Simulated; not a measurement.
# Sn2P2O6H2, r2SCAN with spin-orbit coupling: a self-consistent calculation at fixed positions

Program: an electronic-structure code (development build), plane waves with its own PAW datasets. The cell is strained, with displaced atoms. It was generated, and needn't be a real material.

## Input

Lengths are in Å, energies in eV and positions fractional. Keys for the starting density, mixing and convergence are left out.

```yaml
crystal:
  lattice:
    - [4.697683, 0.075859, 3.971355]
    - [3.397278, -5.96726, 0.071873]
    - [2.403693, 0.099973, -3.951113]
  atoms:
    - { symbol: Sn, position: [0.751225, 0.278333, 0.804357] }
    - { symbol: Sn, position: [0.028272, 0.723111, 0.619341] }
    - { symbol: P, position: [0.376142, 0.281812, 0.258272] }
    - { symbol: P, position: [0.650754, 0.706991, 0.046844] }
    - { symbol: O, position: [0.601758, 0.149214, 0.196328] }
    - { symbol: O, position: [0.767657, 0.843987, 0.824729] }
    - { symbol: O, position: [0.155257, 0.425528, 0.97687] }
    - { symbol: O, position: [0.589335, 0.552358, 0.926143] }
    - { symbol: O, position: [0.409427, 0.36935, 0.492823] }
    - { symbol: O, position: [0.792661, 0.610691, 0.39625] }
    - { symbol: H, position: [0.272631, 0.1509, 0.383183] }
    - { symbol: H, position: [0.419171, 0.858231, 0.027665] }
kpoints:
  mp_grid: { grid: [3, 3, 4], shift: [0.0, 0.0, 0.0] }
magnetization:
  noncollinear: true
  spin_orbit: true
scf:
  occupations: { method: gaussian, width: 0.0553 }
hamiltonian:
  pseudopotentials: { kind: paw_fr }
  xc: r2scan
basis:
  ecutwfc: 500
```

## Result

- Free energy: -17019.8764 eV per cell, -1418.3230 eV per atom (its zero depends on the PAW datasets)
- Energy extrapolated to zero smearing: -17019.8764 eV per cell
- Valence electrons: 76
- k-points at the start of the run: 19
- Spin: spinor wavefunctions, with every site's spin moment under 0.01 μB

Electrons near each atom are the smooth valence density's integral over a sphere (radii in Å: Sn 1.40, P 1.39, O 0.95, H 0.66). The spheres may overlap, only waves up to 11 Å⁻¹ are summed, and the values aren't ionic charges.

| Atom | Electrons |
|---|---|
| Sn 1 | 12.19 |
| Sn 2 | 12.35 |
| P 3 | 10.11 |
| P 4 | 8.49 |
| O 5 | 6.00 |
| O 6 | 5.85 |
| O 7 | 5.94 |
| O 8 | 6.07 |
| O 9 | 6.13 |
| O 10 | 5.90 |
| H 11 | 0.85 |
| H 12 | 0.79 |

Long-wave Fourier components of the smooth valence density, as its integral over the cell times exp(-iG·r), in electrons:

| h k l | d, Å | Re | Im |
|---|---|---|---|
| 0 1 0 | 6.049 | -16.5 | -1.23 |
| 1 0 0 | 5.500 | -2.60 | 17.9 |
| 1 1 0 | 5.360 | -2.79 | 18.0 |
| 0 0 1 | 4.340 | 3.05 | 11.8 |
| 0 1 1 | 4.205 | -5.87 | -9.21 |
| 1 0 -1 | 3.957 | 1.38 | -4.09 |
| 1 -1 0 | 3.411 | 1.97 | -11.5 |
| 1 1 1 | 3.404 | -0.72 | 0.39 |
| 1 1 -1 | 3.343 | 3.04 | -19.6 |
| 1 2 0 | 3.311 | 1.58 | -8.01 |
| 1 -1 -1 | 3.281 | -1.81 | 19.5 |
| 0 1 -1 | 3.097 | 5.23 | -2.66 |
| 2 1 0 | 3.038 | 2.43 | 10.8 |
| 1 0 1 | 3.037 | -13.7 | 15.0 |

This state isn't known to be the ground state.
